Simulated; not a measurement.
# Na2Zr2Cl6, PBE: a self-consistent calculation at fixed positions

Program: an electronic-structure code (development build), plane waves with its own PAW datasets. The cell is a known structure type with other elements put in, at an estimated volume. It was generated, and needn't be a real material.

## Input

Lengths are in Å, energies in eV and positions fractional. Keys for the starting density, mixing and convergence are left out.

```yaml
crystal:
  lattice:
    - [6.688339, 0.0, 0.0]
    - [-3.34417, 5.792278, 0.0]
    - [-3.34417, 1.930759, 6.300698]
  atoms:
    - { symbol: Na, position: [0.1449, 0.8551, 0.4347] }
    - { symbol: Na, position: [0.8551, 0.1449, 0.5653] }
    - { symbol: Zr, position: [0.3407, 0.6593, 0.0221] }
    - { symbol: Zr, position: [0.6593, 0.3407, 0.9779] }
    - { symbol: Cl, position: [0.449, 0.9328, 0.2331] }
    - { symbol: Cl, position: [0.0672, 0.2831, 0.2331] }
    - { symbol: Cl, position: [0.7169, 0.551, 0.2331] }
    - { symbol: Cl, position: [0.551, 0.0672, 0.7669] }
    - { symbol: Cl, position: [0.9328, 0.7169, 0.7669] }
    - { symbol: Cl, position: [0.2831, 0.449, 0.7669] }
kpoints:
  mp_grid: { grid: [3, 3, 3], shift: [0.0, 0.0, 0.0] }
magnetization:
  spin_polarized: false
scf:
  occupations: { method: fermi_dirac, width: 0.0125 }
  lower_state_search: "off"
hamiltonian:
  pseudopotentials: { kind: paw }
  xc: pbe
total_charge: 2
basis:
  ecutwfc: 420
```

## Result

- Free energy: -17845.5139 eV per cell, -1784.5514 eV per atom (its zero depends on the PAW datasets)
- Energy extrapolated to zero smearing: -17845.5097 eV per cell
- Valence electrons: 82
- k-points at the start of the run: 6
- Spin: not polarised

Electrons near each atom are the smooth valence density's integral over a sphere (radii in Å: Na 1.40, Zr 1.40, Cl 1.28). The spheres may overlap, only waves up to 11 Å⁻¹ are summed, and the values aren't ionic charges.

| Atom | Electrons |
|---|---|
| Na 1 | 8.19 |
| Na 2 | 8.19 |
| Zr 3 | 9.79 |
| Zr 4 | 9.79 |
| Cl 5 | 6.23 |
| Cl 6 | 6.23 |
| Cl 7 | 6.23 |
| Cl 8 | 6.23 |
| Cl 9 | 6.23 |
| Cl 10 | 6.23 |

Long-wave Fourier components of the smooth valence density, as its integral over the cell times exp(-iG·r), in electrons:

| h k l | d, Å | Re | Im |
|---|---|---|---|
| 0 0 1 | 6.301 | 8.21 | 0.00 |
| 1 -1 -1 | 5.538 | -3.02 | 0.00 |
| 1 0 0 | 5.538 | -3.02 | 0.00 |
| 0 1 0 | 5.538 | -3.02 | 0.00 |
| 0 1 1 | 4.939 | -14.0 | 0.00 |
| 1 0 -1 | 4.939 | -14.0 | 0.00 |
| 1 -1 0 | 4.939 | -14.0 | 0.00 |
| 1 0 1 | 3.662 | -19.6 | 0.00 |
| 1 -1 -2 | 3.662 | -19.6 | 0.00 |
| 0 1 -1 | 3.662 | -19.6 | 0.00 |
| 2 -1 -1 | 3.344 | 15.4 | 0.00 |
| 1 1 0 | 3.344 | 15.4 | 0.00 |
| 1 -2 -1 | 3.344 | 15.4 | 0.00 |
| 0 1 2 | 3.166 | -4.35 | 0.00 |

This state isn't known to be the ground state.
